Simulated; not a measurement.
# Hg4As6Br2, r2SCAN +U: a self-consistent calculation at fixed positions

Program: an electronic-structure code (development build), plane waves with its own PAW datasets. The cell is a known structure type with other elements put in, then strained and with its atoms displaced. It was generated, and needn't be a real material.

## Input

Lengths are in Å, energies in eV and positions fractional. Keys for the starting density, mixing and convergence are left out.

```yaml
crystal:
  lattice:
    - [4.154416, 4.746336, -0.078148]
    - [4.058272, -4.661658, -0.049726]
    - [1.672043, 0.039654, -7.806737]
  atoms:
    - { symbol: Hg, position: [0.158715, 0.835682, 0.000314] }
    - { symbol: Hg, position: [0.846627, 0.136917, 0.504835] }
    - { symbol: Hg, position: [0.644346, 0.354348, 0.915977] }
    - { symbol: Hg, position: [0.369808, 0.63434, 0.398757] }
    - { symbol: As, position: [0.154393, 0.08989, 0.678772] }
    - { symbol: As, position: [0.083418, 0.161419, 0.193648] }
    - { symbol: As, position: [0.048682, 0.473675, 0.977912] }
    - { symbol: As, position: [0.476174, 0.042822, 0.446191] }
    - { symbol: As, position: [0.394534, 0.305522, 0.253615] }
    - { symbol: As, position: [0.304681, 0.410729, 0.742359] }
    - { symbol: Br, position: [0.620092, 0.905763, 0.971082] }
    - { symbol: Br, position: [0.898749, 0.617129, 0.465094] }
kpoints:
  mp_grid: { grid: [3, 3, 3], shift: [0.5, 0.0, 0.0] }
magnetization:
  spin_polarized: false
scf:
  occupations: { method: fermi_dirac }
  lower_state_search: "off"
hamiltonian:
  pseudopotentials: { kind: paw }
  xc: r2scan
  hubbard:
    projectors: all-electron-ortho-atomic
    sites: [{ species: Hg, l: d, u_eff: 5.52 }]
basis:
  ecutwfc: 500
```

## Result

- Free energy: -90084.0403 eV per cell, -7507.0034 eV per atom (its zero depends on the PAW datasets)
- Energy extrapolated to zero smearing: -90084.0385 eV per cell
- Valence electrons: 184
- k-points at the start of the run: 14
- Spin: not polarised

Electrons near each atom are the smooth valence density's integral over a sphere (radii in Å: Hg 1.40, As 1.40, Br 1.40). The spheres may overlap, only waves up to 11 Å⁻¹ are summed, and the values aren't ionic charges.

| Atom | Electrons |
|---|---|
| Hg 1 | 18.71 |
| Hg 2 | 18.69 |
| Hg 3 | 18.54 |
| Hg 4 | 18.64 |
| As 5 | 14.20 |
| As 6 | 14.29 |
| As 7 | 14.33 |
| As 8 | 14.27 |
| As 9 | 14.51 |
| As 10 | 14.24 |
| Br 11 | 6.09 |
| Br 12 | 6.07 |

Eigenvalues of the Hubbard occupation matrices (for one spin):

- Hg 1 5d: 0.98 0.99 0.99 1.00 1.00
- Hg 2 5d: 0.98 0.99 0.99 1.00 1.00
- Hg 3 5d: 0.99 1.00 1.00 1.00 1.00
- Hg 4 5d: 0.98 0.99 1.00 1.00 1.00

Long-wave Fourier components of the smooth valence density, as its integral over the cell times exp(-iG·r), in electrons:

| h k l | d, Å | Re | Im |
|---|---|---|---|
| 0 0 1 | 7.780 | -0.39 | -4.56 |
| 1 0 0 | 6.153 | 0.76 | -36.5 |
| 0 1 0 | 6.040 | 0.69 | -35.8 |
| 1 0 1 | 5.302 | 10.3 | 3.07 |
| 0 1 1 | 5.207 | -15.3 | 0.39 |
| 1 -1 0 | 4.703 | 1.59 | 4.14 |
| 1 0 -1 | 4.459 | 23.0 | -12.5 |
| 0 1 -1 | 4.428 | -23.7 | 10.8 |
| 1 -1 1 | 4.035 | 0.67 | -31.2 |
| 1 -1 -1 | 4.015 | -14.9 | -31.5 |
| 1 1 0 | 4.001 | 23.3 | 5.17 |
| 1 1 1 | 3.936 | -0.23 | 2.76 |
| 0 0 2 | 3.890 | 30.1 | 22.7 |
| 1 0 2 | 3.586 | 1.11 | -2.89 |

This state isn't known to be the ground state.
